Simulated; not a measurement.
# In2Te4K2, r2SCAN: a self-consistent calculation at fixed positions

Program: an electronic-structure code (development build), plane waves with its own PAW datasets. The cell is strained, with displaced atoms. It was generated, and needn't be a real material.

## Input

Lengths are in Å, energies in eV and positions fractional. Keys for the starting density, mixing and convergence are left out.

```yaml
crystal:
  lattice:
    - [-4.295987, 4.324054, 3.566298]
    - [4.422256, -4.274713, 3.654989]
    - [4.3568, 4.335526, -3.509412]
  atoms:
    - { symbol: In, position: [0.776235, 0.261368, 0.501941] }
    - { symbol: In, position: [0.244068, 0.764414, 0.494265] }
    - { symbol: Te, position: [0.689516, 0.161155, 0.833869] }
    - { symbol: Te, position: [0.188745, 0.327022, 0.513307] }
    - { symbol: Te, position: [0.320547, 0.84891, 0.142191] }
    - { symbol: Te, position: [0.804768, 0.66711, 0.496295] }
    - { symbol: K, position: [0.262863, 0.293273, 0.008681] }
    - { symbol: K, position: [0.751655, 0.7548, 0.035263] }
kpoints:
  mp_grid: { grid: [3, 3, 3], shift: [0.0, 0.0, 0.5] }
magnetization:
  spin_polarized: false
scf:
  occupations: { method: fermi_dirac, width: 0.0334 }
  lower_state_search: "off"
hamiltonian:
  pseudopotentials: { kind: paw }
  xc: r2scan
basis:
  ecutwfc: 500
```

## Result

- Free energy: -42294.6802 eV per cell, -5286.8350 eV per atom (its zero depends on the PAW datasets)
- Energy extrapolated to zero smearing: -42294.6802 eV per cell
- Valence electrons: 108
- k-points at the start of the run: 14
- Spin: not polarised

Electrons near each atom are the smooth valence density's integral over a sphere (radii in Å: In 1.40, Te 1.40, K 1.40). The spheres may overlap, only waves up to 11 Å⁻¹ are summed, and the values aren't ionic charges.

| Atom | Electrons |
|---|---|
| In 1 | 11.46 |
| In 2 | 11.37 |
| Te 3 | 14.17 |
| Te 4 | 14.16 |
| Te 5 | 14.14 |
| Te 6 | 14.15 |
| K 7 | 7.83 |
| K 8 | 7.83 |

Long-wave Fourier components of the smooth valence density, as the integral over the cell of the density times exp(-iG·r), in electrons:

| h k l | d, Å | Re | Im |
|---|---|---|---|
| 0 0 1 | 6.205 | -19.4 | -0.31 |
| 1 -1 0 | 6.122 | -16.5 | 1.23 |
| 0 1 0 | 5.669 | 0.49 | -0.47 |
| 1 0 0 | 5.580 | 0.48 | 0.42 |
| 0 1 -1 | 5.509 | -1.88 | 1.75 |
| 1 0 -1 | 5.484 | -0.10 | -2.11 |
| 1 -1 -1 | 4.387 | 7.20 | 3.52 |
| 1 -1 1 | 4.329 | -1.88 | -0.68 |
| 1 1 -1 | 3.609 | 15.1 | 1.85 |
| 0 1 1 | 3.509 | 32.4 | 0.92 |
| 1 0 1 | 3.473 | -28.9 | -0.83 |
| 1 -2 0 | 3.461 | -39.6 | -0.91 |
| 1 -2 1 | 3.410 | 23.6 | -0.61 |
| 1 0 -2 | 3.403 | 28.7 | -3.61 |

This state isn't known to be the ground state.
